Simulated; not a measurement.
# Au4Sr2O8, r2SCAN: a self-consistent calculation at fixed positions

Program: an electronic-structure code (development build), plane waves with its own PAW datasets. The cell matches entry 1510452 of the Crystallography Open Database, at 1.016 times its volume per atom.

## Input

Lengths are in Å, energies in eV and positions fractional. Keys for the starting density, mixing and convergence are left out.

```yaml
crystal:
  lattice:
    - [0.0, 6.214926, 0.0]
    - [6.214926, 0.0, 0.0]
    - [3.107463, 3.107463, -5.112036]
  atoms:
    - { symbol: Au, position: [0.5, 0.5, 0.0] }
    - { symbol: Au, position: [0.0, 0.5, 0.5] }
    - { symbol: Au, position: [0.0, 0.5, 0.0] }
    - { symbol: Au, position: [0.0, 0.0, 0.5] }
    - { symbol: Sr, position: [0.375, 0.125, 0.75] }
    - { symbol: Sr, position: [0.625, 0.875, 0.25] }
    - { symbol: O, position: [0.3464, 0.4608, 0.3534] }
    - { symbol: O, position: [0.9608, 0.3002, 0.8534] }
    - { symbol: O, position: [0.8002, 0.1858, 0.3534] }
    - { symbol: O, position: [0.6858, 0.8464, 0.8534] }
    - { symbol: O, position: [0.6536, 0.5392, 0.6466] }
    - { symbol: O, position: [0.0392, 0.6998, 0.1466] }
    - { symbol: O, position: [0.1998, 0.8142, 0.6466] }
    - { symbol: O, position: [0.3142, 0.1536, 0.1466] }
kpoints:
  mp_grid: { grid: [4, 4, 4], shift: [0.0, 0.0, 0.5] }
magnetization:
  spin_polarized: false
scf:
  occupations: { method: fermi_dirac }
  lower_state_search: "off"
hamiltonian:
  pseudopotentials: { kind: paw }
  xc: r2scan
basis:
  ecutwfc: 500
```

## Result

- Free energy: -64309.3565 eV per cell, -4593.5255 eV per atom (its zero depends on the PAW datasets)
- Energy extrapolated to zero smearing: -64309.3564 eV per cell
- Valence electrons: 144
- k-points at the start of the run: 12
- Spin: not polarised

Electrons near each atom are the smooth valence density's integral over a sphere (radii in Å: Au 1.40, Sr 1.40, O 0.95). The spheres may overlap, only waves up to 11 Å⁻¹ are summed, and the values aren't ionic charges.

| Atom | Electrons |
|---|---|
| Au 1 | 18.28 |
| Au 2 | 18.28 |
| Au 3 | 18.28 |
| Au 4 | 18.28 |
| Sr 5 | 8.02 |
| Sr 6 | 8.02 |
| O 7 | 5.70 |
| O 8 | 5.70 |
| O 9 | 5.70 |
| O 10 | 5.70 |
| O 11 | 5.70 |
| O 12 | 5.70 |
| O 13 | 5.70 |
| O 14 | 5.70 |

Long-wave Fourier components of the smooth valence density, as the integral over the cell of the density times exp(-iG·r), in electrons:

| h k l | d, Å | Re | Im |
|---|---|---|---|
| 0 1 0 | 5.311 | -24.9 | 0.00 |
| 1 0 0 | 5.311 | 24.9 | 0.00 |
| 0 1 1 | 5.311 | -24.9 | 0.00 |
| 1 0 1 | 5.311 | -24.9 | 0.00 |
| 1 1 0 | 3.333 | -7.55 | 0.00 |
| 1 1 2 | 3.333 | 7.55 | 0.00 |
| 1 -1 1 | 3.333 | 7.55 | 0.00 |
| 1 -1 -1 | 3.333 | -7.55 | 0.00 |
| 0 2 1 | 3.107 | -10.5 | 0.00 |
| 2 0 1 | 3.107 | 10.5 | 0.00 |
| 0 1 -1 | 2.988 | -17.9 | 0.00 |
| 1 0 -1 | 2.988 | -17.9 | 0.00 |
| 0 1 2 | 2.988 | -17.9 | 0.00 |
| 1 0 2 | 2.988 | 17.9 | 0.00 |

This state isn't known to be the ground state.
